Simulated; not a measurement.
# Mn2N2, r2SCAN: a self-consistent calculation at fixed positions

Program: an electronic-structure code (development build), plane waves with its own PAW datasets. The cell is a known structure type with other elements put in, at an estimated volume. It was generated, and needn't be a real material.

## Input

Lengths are in Å, energies in eV and positions fractional. Keys for the starting density, mixing and convergence are left out.

```yaml
crystal:
  lattice:
    - [2.09777042, 2.09777042, 0.0]
    - [-2.09777042, 2.09777042, 0.0]
    - [0.0, 0.0, 4.19554085]
  atoms:
    - { symbol: Mn, position: [0.0, 0.0, 0.0], spin: 4.0 }
    - { symbol: Mn, position: [0.5, 0.5, 0.5], spin: 4.0 }
    - { symbol: "N", position: [0.0, 0.0, 0.5] }
    - { symbol: "N", position: [0.5, 0.5, 0.0] }
kpoints:
  mp_grid: { grid: [6, 6, 4], shift: [0.0, 0.0, 0.5] }
magnetization:
  spin_polarized: true
scf:
  occupations: { method: fermi_dirac }
hamiltonian:
  pseudopotentials: { kind: paw }
  xc: r2scan
basis:
  ecutwfc: 500
```

## Result

- Free energy: -8579.9968 eV per cell, -2144.9992 eV per atom (its zero depends on the PAW datasets)
- Energy extrapolated to zero smearing: -8579.9799 eV per cell
- Valence electrons: 40
- k-points at the start of the run: 72 (the crystal's symmetry wasn't imposed)
- Spin: collinear
- Total spin moment of the cell: about 0.0 μB

Electrons near each atom are the smooth valence density's integral over a sphere (radii in Å: Mn 1.40, N 1.02). The spheres may overlap, only waves up to 11 Å⁻¹ are summed, and the values aren't ionic charges. The spin moments are the program's own, from other spheres that don't overlap.

| Atom | Electrons | Spin moment, μB |
|---|---|---|
| Mn 1 | 14.87 | -3.34 |
| Mn 2 | 14.87 | 3.34 |
| N 3 | 5.00 | 0.03 |
| N 4 | 5.00 | -0.03 |

Long-wave Fourier components of the smooth valence density, as its integral over the cell times exp(-iG·r), in electrons:

| h k l | d, Å | Re | Im |
|---|---|---|---|
| 0 1 1 | 2.422 | 12.2 | 0.00 |
| 0 1 -1 | 2.422 | 12.2 | 0.00 |
| 1 0 1 | 2.422 | 12.2 | 0.00 |
| 1 0 -1 | 2.422 | 12.2 | 0.00 |
| 0 0 2 | 2.098 | 20.3 | 0.00 |
| 1 1 0 | 2.098 | 20.3 | 0.00 |
| 1 -1 0 | 2.098 | 20.3 | 0.00 |
| 1 1 2 | 1.483 | 12.2 | 0.00 |
| 1 1 -2 | 1.483 | 12.2 | 0.00 |
| 1 -1 2 | 1.483 | 12.2 | 0.00 |
| 1 -1 -2 | 1.483 | 12.2 | 0.00 |
| 0 2 0 | 1.483 | 12.2 | 0.00 |
| 2 0 0 | 1.483 | 12.2 | 0.00 |
| 0 1 3 | 1.265 | 6.64 | 0.00 |

This state isn't known to be the ground state.
